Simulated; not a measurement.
# V4Cl4O4, PBE +U: a self-consistent calculation at fixed positions

Program: an electronic-structure code (development build), plane waves with its own PAW datasets. The cell matches entry 2106692 of the Crystallography Open Database, at 1.013 times its volume per atom.

## Input

Lengths are in Å, energies in eV and positions fractional. Keys for the starting density, mixing and convergence are left out.

```yaml
crystal:
  lattice:
    - [3.79587397, 0.0, 0.0]
    - [0.0, 6.62771646, 0.0]
    - [0.0, 0.0, 7.94321775]
  atoms:
    - { symbol: V, position: [0.0, 0.25, 0.1148] }
    - { symbol: V, position: [0.0, 0.75, 0.1148] }
    - { symbol: V, position: [0.5, 0.0, 0.8852] }
    - { symbol: V, position: [0.5, 0.5, 0.8852] }
    - { symbol: Cl, position: [0.0, 0.0, 0.3279] }
    - { symbol: Cl, position: [0.0, 0.5, 0.3279] }
    - { symbol: Cl, position: [0.5, 0.25, 0.6721] }
    - { symbol: Cl, position: [0.5, 0.75, 0.6721] }
    - { symbol: O, position: [0.0, 0.0, 0.9542] }
    - { symbol: O, position: [0.0, 0.5, 0.9542] }
    - { symbol: O, position: [0.5, 0.25, 0.0458] }
    - { symbol: O, position: [0.5, 0.75, 0.0458] }
kpoints:
  mp_grid: { grid: [5, 3, 3], shift: [0.5, 0.5, 0.5] }
magnetization:
  spin_polarized: true
scf:
  occupations: { method: fermi_dirac, width: 0.088 }
hamiltonian:
  pseudopotentials: { kind: paw }
  xc: pbe
  hubbard:
    projectors: all-electron-ortho-atomic
    sites: [{ species: V, l: d, u_eff: 5.52 }]
basis:
  ecutwfc: 420
```

## Result

- Free energy: -18236.6240 eV per cell, -1519.7187 eV per atom (its zero depends on the PAW datasets)
- Energy extrapolated to zero smearing: -18236.6240 eV per cell
- Valence electrons: 104
- k-points at the start of the run: 12
- Spin: collinear
- Total spin moment of the cell: about 8.0 μB

Electrons near each atom are the smooth valence density's integral over a sphere (radii in Å: V 1.40, Cl 1.28, O 0.95). The spheres may overlap, only waves up to 11 Å⁻¹ are summed, and the values aren't ionic charges. The spin moments are the program's own, from other spheres that don't overlap.

| Atom | Electrons | Spin moment, μB |
|---|---|---|
| V 1 | 12.46 | 1.56 |
| V 2 | 12.46 | 1.56 |
| V 3 | 12.46 | 1.56 |
| V 4 | 12.46 | 1.56 |
| Cl 5 | 6.30 | -0.02 |
| Cl 6 | 6.30 | -0.02 |
| Cl 7 | 6.30 | -0.02 |
| Cl 8 | 6.30 | -0.02 |
| O 9 | 5.81 | -0.02 |
| O 10 | 5.81 | -0.02 |
| O 11 | 5.81 | -0.02 |
| O 12 | 5.81 | -0.02 |

Long-wave Fourier components of the smooth valence density, as its integral over the cell times exp(-iG·r), in electrons:

| h k l | d, Å | Re | Im |
|---|---|---|---|
| 0 0 1 | 7.943 | 45.9 | 0.00 |
| 0 0 2 | 3.972 | 11.6 | 0.00 |
| 1 0 1 | 3.425 | 0.00 | -32.7 |
| 1 0 -1 | 3.425 | 0.00 | 32.7 |
| 0 2 1 | 3.058 | 0.00 | 14.0 |
| 0 2 -1 | 3.058 | 0.00 | -14.0 |
| 1 0 2 | 2.744 | 0.00 | -11.4 |
| 1 0 -2 | 2.744 | 0.00 | 11.4 |
| 0 0 3 | 2.648 | 5.46 | 0.00 |
| 0 2 2 | 2.545 | 0.00 | 46.1 |
| 0 2 -2 | 2.545 | 0.00 | -46.1 |
| 1 2 0 | 2.496 | -2.48 | 0.00 |
| 1 -2 0 | 2.496 | -2.48 | 0.00 |
| 1 2 1 | 2.381 | -10.3 | 0.00 |

This state isn't known to be the ground state.
